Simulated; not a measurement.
# Ho, HSE06: a self-consistent calculation at fixed positions

Program: an electronic-structure code (development build), plane waves with its own PAW datasets. The cell is a known structure type with other elements put in, at an estimated volume. It was generated, and needn't be a real material.

## Input

Lengths are in Å, energies in eV and positions fractional. Keys for the starting density, mixing and convergence are left out.

```yaml
crystal:
  lattice:
    - [-1.898756, 1.898756, 1.898756]
    - [1.898756, -1.898756, 1.898756]
    - [1.898756, 1.898756, -1.898756]
  atoms:
    - { symbol: Ho, position: [0.0, 0.0, 0.0] }
kpoints:
  mp_grid: { grid: [4, 4, 4], shift: [0, 0, 0] }
magnetization:
  spin_polarized: false
scf:
  occupations: { method: gaussian, width: 0.09 }
hamiltonian:
  pseudopotentials: { kind: paw }
  xc: hse06
basis:
  ecutwfc: 420
```

## Result

The hybrid ran on the mesh above. Its free energy and density were then corrected to a 7×7×7 mesh, by adding the change that a PBE run showed between the two meshes.

- Free energy: -11314.4866 eV per cell, -11314.4866 eV per atom (its zero depends on the PAW datasets)
- Valence electrons: 21
- Spin: not polarised

Electrons near each atom are the smooth valence density's integral over a sphere (radii in Å: Ho 1.40). The spheres may overlap, only waves up to 11 Å⁻¹ are summed, and the values aren't ionic charges.

| Atom | Electrons |
|---|---|
| Ho 1 | 18.93 |

Long-wave Fourier components of the smooth valence density, as its integral over the cell times exp(-iG·r), in electrons:

| h k l | d, Å | Re | Im |
|---|---|---|---|
| 0 0 1 | 2.685 | 12.4 | 0.00 |
| 0 1 0 | 2.685 | 12.4 | 0.00 |
| 0 1 -1 | 2.685 | 12.4 | 0.00 |
| 1 0 0 | 2.685 | 12.4 | 0.00 |
| 1 0 -1 | 2.685 | 12.4 | 0.00 |
| 1 -1 0 | 2.685 | 12.4 | 0.00 |
| 1 1 -1 | 1.899 | 8.90 | 0.00 |
| 1 -1 1 | 1.899 | 8.89 | 0.00 |
| 1 -1 -1 | 1.899 | 8.89 | 0.00 |
| 1 0 1 | 1.550 | 6.35 | 0.00 |
| 1 1 0 | 1.550 | 6.34 | 0.00 |
| 0 1 1 | 1.550 | 6.35 | 0.00 |
| 0 1 -2 | 1.550 | 6.35 | 0.00 |
| 0 2 -1 | 1.550 | 6.39 | 0.00 |

A later search on this cell and these settings reached a lower state, so the state above isn't the ground state.
